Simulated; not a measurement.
# Ge2Mn2Ca, r2SCAN: a self-consistent calculation at fixed positions

Program: an electronic-structure code (development build), plane waves with its own PAW datasets. The cell is disordered. It was generated, and needn't be a real material.

## Input

Lengths are in Å, energies in eV and positions fractional. Keys for the starting density, mixing and convergence are left out.

```yaml
crystal:
  lattice:
    - [4.584074, -0.507163, -0.033304]
    - [0.060443, 4.507154, -0.097816]
    - [-0.515107, 0.577939, 5.198184]
  atoms:
    - { symbol: Ge, position: [0.848496, 0.292551, 0.376671] }
    - { symbol: Ge, position: [0.349124, 0.188526, 0.476615] }
    - { symbol: Mn, position: [0.476286, 0.195908, 0.975327] }
    - { symbol: Mn, position: [0.209591, 0.659679, 0.133643] }
    - { symbol: Ca, position: [0.735444, 0.746038, 0.693986] }
kpoints:
  mp_grid: { grid: [4, 4, 4], shift: [0.0, 0.0, 0.5] }
magnetization:
  spin_polarized: false
scf:
  occupations: { method: fermi_dirac, width: 0.011 }
  lower_state_search: "off"
hamiltonian:
  pseudopotentials: { kind: paw }
  xc: r2scan
basis:
  ecutwfc: 500
```

## Result

- Free energy: -18229.4479 eV per cell, -3645.8896 eV per atom (its zero depends on the PAW datasets)
- Energy extrapolated to zero smearing: -18229.4461 eV per cell
- Valence electrons: 68
- k-points at the start of the run: 32
- Spin: not polarised

Electrons near each atom are the smooth valence density's integral over a sphere (radii in Å: Ge 1.40, Mn 1.40, Ca 1.40). The spheres may overlap, only waves up to 11 Å⁻¹ are summed, and the values aren't ionic charges.

| Atom | Electrons |
|---|---|
| Ge 1 | 13.11 |
| Ge 2 | 13.09 |
| Mn 3 | 14.20 |
| Mn 4 | 14.10 |
| Ca 5 | 8.48 |

Long-wave Fourier components of the smooth valence density, as its integral over the cell times exp(-iG·r), in electrons:

| h k l | d, Å | Re | Im |
|---|---|---|---|
| 0 0 1 | 5.204 | -1.65 | -10.6 |
| 1 0 0 | 4.563 | -10.0 | -6.71 |
| 0 1 0 | 4.474 | -1.46 | -15.9 |
| 1 0 -1 | 3.633 | 1.75 | -1.11 |
| 0 1 1 | 3.529 | -7.91 | 16.9 |
| 1 -1 0 | 3.344 | -10.7 | -12.1 |
| 0 1 -1 | 3.271 | 3.20 | 4.03 |
| 1 0 1 | 3.259 | -15.5 | -15.9 |
| 1 1 0 | 3.064 | -6.77 | 11.0 |
| 1 -1 -1 | 3.007 | -13.8 | -20.2 |
| 1 1 -1 | 2.665 | 6.28 | 28.9 |
| 1 -1 1 | 2.652 | -3.83 | 14.2 |
| 1 1 1 | 2.617 | 6.02 | 3.13 |
| 0 0 2 | 2.602 | 12.8 | 1.69 |

This state isn't known to be the ground state.
